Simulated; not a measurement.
# Cs2InNaF6, PBE: a self-consistent calculation at fixed positions

Program: an electronic-structure code (development build), plane waves with its own PAW datasets. The cell is a slab in vacuum. It was generated, and needn't be a real material.

## Input

Lengths are in Å, energies in eV and positions fractional. Keys for the starting density, mixing and convergence are left out.

```yaml
crystal:
  lattice:
    - [8.946987, 0.0, 0.0]
    - [0.041962, 6.367401, 0.0]
    - [0.0, 0.0, 13.57447]
  atoms:
    - { symbol: Cs, position: [0.632867, 0.896009, 0.18074] }
    - { symbol: Cs, position: [0.134615, 0.889892, 0.178042] }
    - { symbol: In, position: [0.388417, 0.381413, 0.181596] }
    - { symbol: Na, position: [0.885572, 0.384267, 0.177502] }
    - { symbol: F, position: [0.618515, 0.385815, 0.173899] }
    - { symbol: F, position: [0.384693, 0.614203, 0.069523] }
    - { symbol: F, position: [0.156121, 0.382508, 0.178691] }
    - { symbol: F, position: [0.886664, 0.65777, 0.054204] }
    - { symbol: F, position: [0.88144, 0.115863, 0.05392] }
    - { symbol: F, position: [0.387367, 0.156375, 0.073242] }
kpoints:
  mp_grid: { grid: [2, 3, 1], shift: [0.0, 0.5, 0.0] }
magnetization:
  spin_polarized: false
scf:
  occupations: { method: fermi_dirac }
  lower_state_search: "off"
hamiltonian:
  pseudopotentials: { kind: paw }
  xc: pbe
basis:
  ecutwfc: 420
```

## Result

- Free energy: -23279.2578 eV per cell, -2327.9258 eV per atom (its zero depends on the PAW datasets)
- Energy extrapolated to zero smearing: -23279.1553 eV per cell
- Valence electrons: 82
- k-points at the start of the run: 4
- Spin: not polarised

Electrons near each atom are the smooth valence density's integral over a sphere (radii in Å: Cs 1.40, In 1.40, Na 1.40, F 0.96). The spheres may overlap, only waves up to 11 Å⁻¹ are summed, and the values aren't ionic charges.

| Atom | Electrons |
|---|---|
| Cs 1 | 6.67 |
| Cs 2 | 6.67 |
| In 3 | 11.54 |
| Na 4 | 8.21 |
| F 5 | 6.66 |
| F 6 | 6.63 |
| F 7 | 6.66 |
| F 8 | 6.55 |
| F 9 | 6.55 |
| F 10 | 6.65 |

Long-wave Fourier components of the smooth valence density, as its integral over the cell times exp(-iG·r), in electrons:

| h k l | d, Å | Re | Im |
|---|---|---|---|
| 0 0 1 | 13.575 | 48.8 | -57.0 |
| 1 0 0 | 8.947 | -4.00 | -2.97 |
| 1 0 1 | 7.470 | -4.77 | 4.11 |
| 1 0 -1 | 7.470 | 2.68 | -5.05 |
| 0 0 2 | 6.787 | -9.71 | -55.9 |
| 0 1 0 | 6.367 | -13.8 | -13.5 |
| 0 1 1 | 5.765 | -18.4 | 6.62 |
| 0 1 -1 | 5.765 | 6.25 | -18.3 |
| 1 0 2 | 5.407 | 0.88 | 7.50 |
| 1 0 -2 | 5.407 | 6.79 | -0.37 |
| 1 1 0 | 5.204 | 1.04 | 7.83 |
| 1 -1 0 | 5.172 | 7.03 | -0.40 |
| 1 1 1 | 4.859 | 6.02 | 4.45 |
| 1 1 -1 | 4.859 | -4.04 | 5.21 |

This state isn't known to be the ground state.
